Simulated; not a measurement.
# Pt4Nb2, a composed functional: a self-consistent calculation at fixed positions

Program: an electronic-structure code (development build), plane waves with its own PAW datasets. The cell is strained, with displaced atoms. It was generated, and needn't be a real material.

## Input

Lengths are in Å, energies in eV and positions fractional. Keys for the starting density, mixing and convergence are left out.

```yaml
crystal:
  lattice:
    - [2.751817, 0.004018, 3.908999]
    - [2.721343, -0.022351, -3.887395]
    - [1.34683, 4.147116, -1.929584]
  atoms:
    - { symbol: Pt, position: [0.491423, 0.136811, 0.696507] }
    - { symbol: Pt, position: [0.996034, 0.669501, 0.655492] }
    - { symbol: Pt, position: [0.990422, 0.320101, 0.329696] }
    - { symbol: Pt, position: [0.495019, 0.841644, 0.342441] }
    - { symbol: Nb, position: [0.000872, 0.997461, 0.00031] }
    - { symbol: Nb, position: [0.487386, 0.518068, 0.991358] }
kpoints:
  mp_grid: { grid: [4, 5, 4], shift: [0.5, 0.0, 0.0] }
magnetization:
  spin_polarized: false
scf:
  occupations: { method: gaussian, width: 0.128 }
  lower_state_search: "off"
hamiltonian:
  pseudopotentials: { kind: paw }
  xc:
    exchange: { pbe: { weight: 1.0, kappa: 0.893, mu: 0.2034 } }
    correlation: { pbe: { weight: 1.0, beta: 0.0737 } }
basis:
  ecutwfc: 420
```

## Result

- Free energy: -59068.1073 eV per cell, -9844.6845 eV per atom (its zero depends on the PAW datasets)
- Energy extrapolated to zero smearing: -59068.0966 eV per cell
- Valence electrons: 98
- k-points at the start of the run: 40
- Spin: not polarised

Electrons near each atom are the smooth valence density's integral over a sphere (radii in Å: Pt 1.40, Nb 1.40). The spheres may overlap, only waves up to 11 Å⁻¹ are summed, and the values aren't ionic charges.

| Atom | Electrons |
|---|---|
| Pt 1 | 17.36 |
| Pt 2 | 17.34 |
| Pt 3 | 17.30 |
| Pt 4 | 17.35 |
| Nb 5 | 11.67 |
| Nb 6 | 11.67 |

Long-wave Fourier components of the smooth valence density, as the integral over the cell of the density times exp(-iG·r), in electrons:

| h k l | d, Å | Re | Im |
|---|---|---|---|
| 1 0 0 | 4.496 | 0.04 | -0.81 |
| 0 0 1 | 4.158 | -8.07 | 1.29 |
| 0 1 0 | 3.948 | 3.86 | 1.83 |
| 0 1 1 | 3.917 | -1.84 | -1.12 |
| 1 -1 0 | 3.539 | -10.5 | 1.64 |
| 1 -1 -1 | 3.520 | -8.07 | 0.29 |
| 1 0 -1 | 3.055 | -2.40 | 1.43 |
| 1 0 1 | 3.050 | -1.09 | -2.78 |
| 1 1 0 | 2.605 | -8.25 | -2.03 |
| 1 1 1 | 2.594 | -6.94 | -0.96 |
| 0 1 -1 | 2.365 | 0.64 | -2.40 |
| 0 1 2 | 2.345 | 0.11 | 5.01 |
| 1 -2 -1 | 2.340 | 0.33 | -2.99 |
| 2 -1 0 | 2.268 | 1.68 | -1.63 |

This state isn't known to be the ground state.
